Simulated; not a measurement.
# NiZnCdO2, a composed functional: a self-consistent calculation at fixed positions

Program: an electronic-structure code (development build), plane waves with its own PAW datasets. The cell is a crystal's, with a point defect. It was generated, and needn't be a real material.

## Input

Lengths are in Å, energies in eV and positions fractional. Keys for the starting density, mixing and convergence are left out.

```yaml
crystal:
  lattice:
    - [3.050321, -0.01069, -0.031674]
    - [-1.534418, 2.497671, 0.048559]
    - [-1.615156, 0.939796, 7.923945]
  atoms:
    - { symbol: Ni, position: [0.971301, 0.987316, 0.000393], spin: 2.0 }
    - { symbol: Zn, position: [0.233989, 0.78606, 0.647573], spin: 0.0 }
    - { symbol: Cd, position: [0.789194, 0.211625, 0.358565], spin: 0.0 }
    - { symbol: O, position: [0.372193, 0.612556, 0.124113], spin: 0.0 }
    - { symbol: O, position: [0.603494, 0.351079, 0.868671], spin: 0.0 }
kpoints:
  mp_grid: { grid: [7, 7, 3], shift: [0, 0, 0] }
magnetization:
  spin_polarized: true
scf:
  occupations: { method: fermi_dirac }
hamiltonian:
  pseudopotentials: { kind: paw }
  xc:
    exchange: pbe
    correlation: pbe
    exx: [{ coeff: 0.345, omega: 1.013 }, { coeff: 0.1 }]
basis:
  ecutwfc: 420
```

## Result

- Free energy: -18547.4608 eV per cell, -3709.4922 eV per atom (its zero depends on the PAW datasets)
- Energy extrapolated to zero smearing: -18547.4498 eV per cell
- Valence electrons: 62
- k-points at the start of the run: 74
- Spin: collinear
- Total spin moment of the cell: about 1.9 μB

Electrons near each atom are the smooth valence density's integral over a sphere (radii in Å: Ni 1.38, Zn 1.40, Cd 1.40, O 0.95). The spheres may overlap, only waves up to 11 Å⁻¹ are summed, and the values aren't ionic charges. The spin moments are the program's own, from other spheres that don't overlap.

| Atom | Electrons | Spin moment, μB |
|---|---|---|
| Ni 1 | 18.17 | 1.59 |
| Zn 2 | 10.99 | 0.02 |
| Cd 3 | 18.77 | 0.01 |
| O 4 | 5.70 | 0.09 |
| O 5 | 5.66 | 0.07 |

Long-wave Fourier components of the smooth valence density, as its integral over the cell times exp(-iG·r), in electrons:

| h k l | d, Å | Re | Im |
|---|---|---|---|
| 0 0 1 | 7.894 | 6.67 | -5.36 |
| 0 0 2 | 3.947 | 8.90 | 6.03 |
| 0 0 3 | 2.631 | 24.5 | -3.36 |
| 1 -1 -1 | 2.603 | 11.6 | -2.85 |
| 1 0 0 | 2.577 | 10.0 | 5.73 |
| 1 0 -1 | 2.536 | -5.42 | 1.17 |
| 1 -1 0 | 2.531 | -5.18 | 4.32 |
| 0 1 0 | 2.471 | 11.4 | -3.54 |
| 0 1 1 | 2.451 | -4.73 | 2.87 |
| 1 -1 -2 | 2.416 | 15.9 | 4.56 |
| 1 0 1 | 2.372 | 16.4 | -2.59 |
| 1 0 -2 | 2.279 | 32.5 | 0.24 |
| 0 1 -1 | 2.275 | 15.5 | 3.40 |
| 1 -1 1 | 2.255 | 32.2 | 1.22 |

This state isn't known to be the ground state.
